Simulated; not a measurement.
# S4CdIn2, r2SCAN: a self-consistent calculation at fixed positions

Program: an electronic-structure code (development build), plane waves with its own PAW datasets. The cell is a known structure type with other elements put in, at an estimated volume. It was generated, and needn't be a real material.

## Input

Lengths are in Å, energies in eV and positions fractional. Keys for the starting density, mixing and convergence are left out.

```yaml
crystal:
  lattice:
    - [3.97792, 0.0, 0.0]
    - [-1.98896, 3.444982, 0.0]
    - [-1.98896, 1.148327, 12.763782]
  atoms:
    - { symbol: S, position: [0.459, 0.541, 0.377] }
    - { symbol: S, position: [0.294, 0.706, 0.882] }
    - { symbol: S, position: [0.872, 0.128, 0.616] }
    - { symbol: S, position: [0.04, 0.96, 0.12] }
    - { symbol: Cd, position: [0.396, 0.604, 0.188] }
    - { symbol: In, position: [0.166, 0.834, 0.498] }
    - { symbol: In, position: [0.937, 0.063, 0.811] }
kpoints:
  mp_grid: { grid: [5, 5, 2], shift: [0.0, 0.0, 0.5] }
magnetization:
  spin_polarized: false
scf:
  occupations: { method: cold, width: 0.0938 }
  lower_state_search: "off"
hamiltonian:
  pseudopotentials: { kind: paw }
  xc: r2scan
basis:
  ecutwfc: 500
```

## Result

- Free energy: -23119.4538 eV per cell, -3302.7791 eV per atom (its zero depends on the PAW datasets)
- Energy extrapolated to zero smearing: -23119.4533 eV per cell
- Valence electrons: 70
- k-points at the start of the run: 15
- Spin: not polarised

Electrons near each atom are the smooth valence density's integral over a sphere (radii in Å: S 1.32, Cd 1.40, In 1.40). The spheres may overlap, only waves up to 11 Å⁻¹ are summed, and the values aren't ionic charges.

| Atom | Electrons |
|---|---|
| S 1 | 5.28 |
| S 2 | 5.36 |
| S 3 | 5.32 |
| S 4 | 5.39 |
| Cd 5 | 18.91 |
| In 6 | 11.19 |
| In 7 | 11.50 |

Long-wave Fourier components of the smooth valence density, as the integral over the cell of the density times exp(-iG·r), in electrons:

| h k l | d, Å | Re | Im |
|---|---|---|---|
| 0 0 1 | 12.764 | -0.34 | -6.94 |
| 0 0 2 | 6.382 | -8.20 | -4.82 |
| 0 0 3 | 4.255 | -32.8 | 2.31 |
| 0 1 0 | 3.431 | 1.77 | 15.3 |
| 1 0 0 | 3.431 | 1.77 | -15.3 |
| 1 -1 -1 | 3.431 | 1.77 | 15.3 |
| 0 1 1 | 3.390 | 8.26 | 17.5 |
| 1 -1 0 | 3.390 | 8.26 | 17.5 |
| 1 0 -1 | 3.390 | 8.26 | -17.5 |
| 0 1 -1 | 3.241 | -14.8 | -19.0 |
| 1 0 1 | 3.241 | -14.8 | 19.0 |
| 1 -1 -2 | 3.241 | -14.8 | -19.0 |
| 0 0 4 | 3.191 | -3.11 | 6.10 |
| 0 1 2 | 3.142 | 9.78 | 7.48 |

This state isn't known to be the ground state.
